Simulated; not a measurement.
# F6ZrMn, PBEsol with spin-orbit coupling: a self-consistent calculation at fixed positions

Program: an electronic-structure code (development build), plane waves with its own PAW datasets. The cell is a known structure type with other elements put in, at an estimated volume. It was generated, and needn't be a real material.

## Input

Lengths are in Å, energies in eV and positions fractional. Keys for the starting density, mixing and convergence are left out.

```yaml
crystal:
  lattice:
    - [0.0, 4.006199, 4.006199]
    - [4.006199, 0.0, 4.006199]
    - [4.006199, 4.006199, 0.0]
  atoms:
    - { symbol: F, position: [0.24575, 0.75425, 0.24575] }
    - { symbol: F, position: [0.24575, 0.75425, 0.75425] }
    - { symbol: F, position: [0.75425, 0.24575, 0.75425] }
    - { symbol: F, position: [0.75425, 0.24575, 0.24575] }
    - { symbol: F, position: [0.24575, 0.24575, 0.75425] }
    - { symbol: F, position: [0.75425, 0.75425, 0.24575] }
    - { symbol: Zr, position: [0.0, 0.0, 0.0] }
    - { symbol: Mn, position: [0.5, 0.5, 0.5], spin: 4.5, spin_axis: [0.70711, 0.70711, 0.0] }
kpoints:
  mp_grid: { grid: [4, 4, 4], shift: [0.0, 0.0, 0.0] }
magnetization:
  noncollinear: true
  spin_orbit: true
scf:
  occupations: { method: fermi_dirac }
hamiltonian:
  pseudopotentials: { kind: paw_fr }
  xc: pbesol
basis:
  ecutwfc: 420
```

## Result

- Free energy: -12809.5932 eV per cell, -1601.1991 eV per atom (its zero depends on the PAW datasets)
- Energy extrapolated to zero smearing: -12809.5932 eV per cell
- Valence electrons: 69
- k-points at the start of the run: 18
- Spin: spinor wavefunctions
- Total spin moment of the cell: about (3.5, 3.5, 0.0) μB

Electrons near each atom are the smooth valence density's integral over a sphere (radii in Å: F 0.96, Zr 1.40, Mn 1.40). The spheres may overlap, only waves up to 11 Å⁻¹ are summed, and the values aren't ionic charges. The spin moments are the program's own, under a smooth weight round each atom that overlaps its neighbours', so an atom can show some of a neighbour's spin and they needn't add up to the total.

| Atom | Electrons | Spin moment (x, y, z), μB |
|---|---|---|
| F 1 | 6.77 | 0.14, 0.14, 0.00 |
| F 2 | 6.77 | 0.14, 0.14, 0.00 |
| F 3 | 6.77 | 0.14, 0.14, 0.00 |
| F 4 | 6.77 | 0.14, 0.14, 0.00 |
| F 5 | 6.77 | 0.14, 0.14, 0.00 |
| F 6 | 6.77 | 0.14, 0.14, 0.00 |
| Zr 7 | 10.84 | 0.04, 0.04, 0.00 |
| Mn 8 | 14.46 | 3.02, 3.02, 0.00 |

Long-wave Fourier components of the smooth valence density, as its integral over the cell times exp(-iG·r), in electrons:

| h k l | d, Å | Re | Im |
|---|---|---|---|
| 0 0 1 | 4.626 | -3.06 | 0.00 |
| 0 1 0 | 4.626 | -3.06 | 0.00 |
| 1 0 0 | 4.626 | -3.06 | 0.00 |
| 1 1 1 | 4.626 | -3.06 | 0.00 |
| 0 1 1 | 4.006 | 31.6 | 0.00 |
| 1 0 1 | 4.006 | 31.6 | 0.00 |
| 1 1 0 | 4.006 | 31.6 | 0.00 |
| 0 1 -1 | 2.833 | 4.84 | 0.00 |
| 1 0 -1 | 2.833 | 4.84 | 0.00 |
| 1 1 2 | 2.833 | 4.84 | 0.00 |
| 1 2 1 | 2.833 | 4.84 | 0.00 |
| 1 -1 0 | 2.833 | 4.84 | 0.00 |
| 2 1 1 | 2.833 | 4.84 | 0.00 |
| 0 1 2 | 2.416 | -4.79 | 0.00 |

This state isn't known to be the ground state.
